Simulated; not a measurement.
# In4Ni2S8, r2SCAN: a self-consistent calculation at fixed positions

Program: an electronic-structure code (development build), plane waves with its own PAW datasets. The cell is strained, with displaced atoms. It was generated, and needn't be a real material.

## Input

Lengths are in Å, energies in eV and positions fractional. Keys for the starting density, mixing and convergence are left out.

```yaml
crystal:
  lattice:
    - [-0.022532, 5.138246, 5.111303]
    - [5.115664, -0.020725, 5.109497]
    - [5.119779, 5.140555, -0.024841]
  atoms:
    - { symbol: In, position: [0.618193, 0.627246, 0.625649] }
    - { symbol: In, position: [0.129903, 0.626863, 0.617725] }
    - { symbol: In, position: [0.62589, 0.624733, 0.12962] }
    - { symbol: In, position: [0.621188, 0.126527, 0.628437] }
    - { symbol: Ni, position: [0.001705, 0.006805, 0.996472] }
    - { symbol: Ni, position: [0.253077, 0.253247, 0.245929] }
    - { symbol: S, position: [0.388973, 0.384243, 0.378634] }
    - { symbol: S, position: [0.404369, 0.85897, 0.864231] }
    - { symbol: S, position: [0.39191, 0.38441, 0.838313] }
    - { symbol: S, position: [0.864243, 0.397626, 0.863313] }
    - { symbol: S, position: [0.846558, 0.38825, 0.384859] }
    - { symbol: S, position: [0.865268, 0.868627, 0.863131] }
    - { symbol: S, position: [0.385829, 0.849166, 0.380293] }
    - { symbol: S, position: [0.8591, 0.873049, 0.404278] }
kpoints:
  mp_grid: { grid: [3, 3, 3], shift: [0.0, 0.5, 0.5] }
magnetization:
  spin_polarized: false
scf:
  occupations: { method: fermi_dirac }
  lower_state_search: "off"
hamiltonian:
  pseudopotentials: { kind: paw }
  xc: r2scan
basis:
  ecutwfc: 500
```

## Result

- Free energy: -41389.2394 eV per cell, -2956.3742 eV per atom (its zero depends on the PAW datasets)
- Energy extrapolated to zero smearing: -41389.0031 eV per cell
- Valence electrons: 136
- k-points at the start of the run: 14
- Spin: not polarised

Electrons near each atom are the smooth valence density's integral over a sphere (radii in Å: In 1.40, Ni 1.38, S 1.32). The spheres may overlap, only waves up to 11 Å⁻¹ are summed, and the values aren't ionic charges.

| Atom | Electrons |
|---|---|
| In 1 | 11.81 |
| In 2 | 11.71 |
| In 3 | 11.75 |
| In 4 | 11.78 |
| Ni 5 | 17.33 |
| Ni 6 | 17.30 |
| S 7 | 5.53 |
| S 8 | 5.52 |
| S 9 | 5.57 |
| S 10 | 5.48 |
| S 11 | 5.52 |
| S 12 | 5.50 |
| S 13 | 5.55 |
| S 14 | 5.50 |

Long-wave Fourier components of the smooth valence density, as its integral over the cell times exp(-iG·r), in electrons:

| h k l | d, Å | Re | Im |
|---|---|---|---|
| 0 0 1 | 5.940 | -1.52 | 1.43 |
| 1 0 0 | 5.936 | -2.87 | 1.01 |
| 0 1 0 | 5.934 | -1.44 | 0.59 |
| 1 1 1 | 5.902 | -1.18 | -1.00 |
| 1 0 1 | 5.150 | 0.52 | 0.06 |
| 0 1 1 | 5.129 | 0.79 | -0.39 |
| 1 1 0 | 5.123 | 1.12 | -0.33 |
| 1 -1 0 | 3.641 | 29.7 | 1.06 |
| 0 1 -1 | 3.640 | 29.6 | -2.41 |
| 1 0 -1 | 3.634 | 29.8 | -0.07 |
| 1 1 2 | 3.627 | 29.7 | 0.66 |
| 2 1 1 | 3.624 | 29.6 | -1.46 |
| 1 2 1 | 3.615 | 29.4 | -2.19 |
| 1 -1 1 | 3.108 | 24.2 | -23.6 |

This state isn't known to be the ground state.
